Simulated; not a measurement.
# GaAlGeH, CAM-B3LYP: a self-consistent calculation at fixed positions

Program: an electronic-structure code (development build), plane waves with its own PAW datasets. The cell is a known structure type with other elements put in, then strained and with its atoms displaced. It was generated, and needn't be a real material.

## Input

Lengths are in Å, energies in eV and positions fractional. Keys for the starting density, mixing and convergence are left out.

```yaml
crystal:
  lattice:
    - [1.956312, 3.242954, 0.113137]
    - [-1.921537, 3.222877, 0.06777]
    - [0.054625, 0.12576, 4.645171]
  atoms:
    - { symbol: Ga, position: [0.672399, 0.646889, 0.540472] }
    - { symbol: Al, position: [0.997678, 0.981043, 0.017403] }
    - { symbol: Ge, position: [0.359882, 0.317911, 0.420352] }
    - { symbol: H, position: [0.681789, 0.649511, 0.893803] }
kpoints:
  mp_grid: { grid: [3, 3, 2], shift: [0, 0, 0] }
magnetization:
  spin_polarized: false
scf:
  occupations: { method: fermi_dirac }
hamiltonian:
  pseudopotentials: { kind: paw }
  xc: cam_b3lyp
basis:
  ecutwfc: 420
```

## Result

The hybrid ran on the mesh above. Its free energy and density were then corrected to a 5×5×4 mesh, by adding the change that a BLYP run showed between the two meshes.

- Free energy: -8654.2589 eV per cell, -2163.5647 eV per atom (its zero depends on the PAW datasets)
- Valence electrons: 31
- k-points at the start of the run: 10
- Spin: not polarised

Electrons near each atom are the smooth valence density's integral over a sphere (radii in Å: Ga 1.40, Al 1.40, Ge 1.40, H 0.66). The spheres may overlap, only waves up to 11 Å⁻¹ are summed, and the values aren't ionic charges.

| Atom | Electrons |
|---|---|
| Ga 1 | 12.70 |
| Al 2 | 1.77 |
| Ge 3 | 13.47 |
| H 4 | 0.67 |

Long-wave Fourier components of the smooth valence density, as its integral over the cell times exp(-iG·r), in electrons:

| h k l | d, Å | Re | Im |
|---|---|---|---|
| 0 0 1 | 4.639 | -18.8 | -2.55 |
| 1 0 0 | 3.338 | -10.7 | 1.22 |
| 0 1 0 | 3.310 | -9.83 | -1.05 |
| 1 1 0 | 3.229 | -8.20 | 0.00 |
| 1 0 1 | 2.774 | 3.50 | 0.91 |
| 1 1 1 | 2.721 | 13.4 | 0.72 |
| 0 1 1 | 2.705 | 2.25 | 1.35 |
| 0 1 -1 | 2.684 | 14.2 | 0.84 |
| 1 0 -1 | 2.650 | 14.5 | -2.29 |
| 1 1 -1 | 2.585 | 0.65 | -0.84 |
| 0 0 2 | 2.320 | 11.5 | 3.68 |
| 1 0 2 | 1.949 | 1.72 | -0.09 |
| 1 -1 0 | 1.938 | 13.7 | -2.98 |
| 1 1 2 | 1.935 | -12.2 | -3.46 |

This state isn't known to be the ground state.
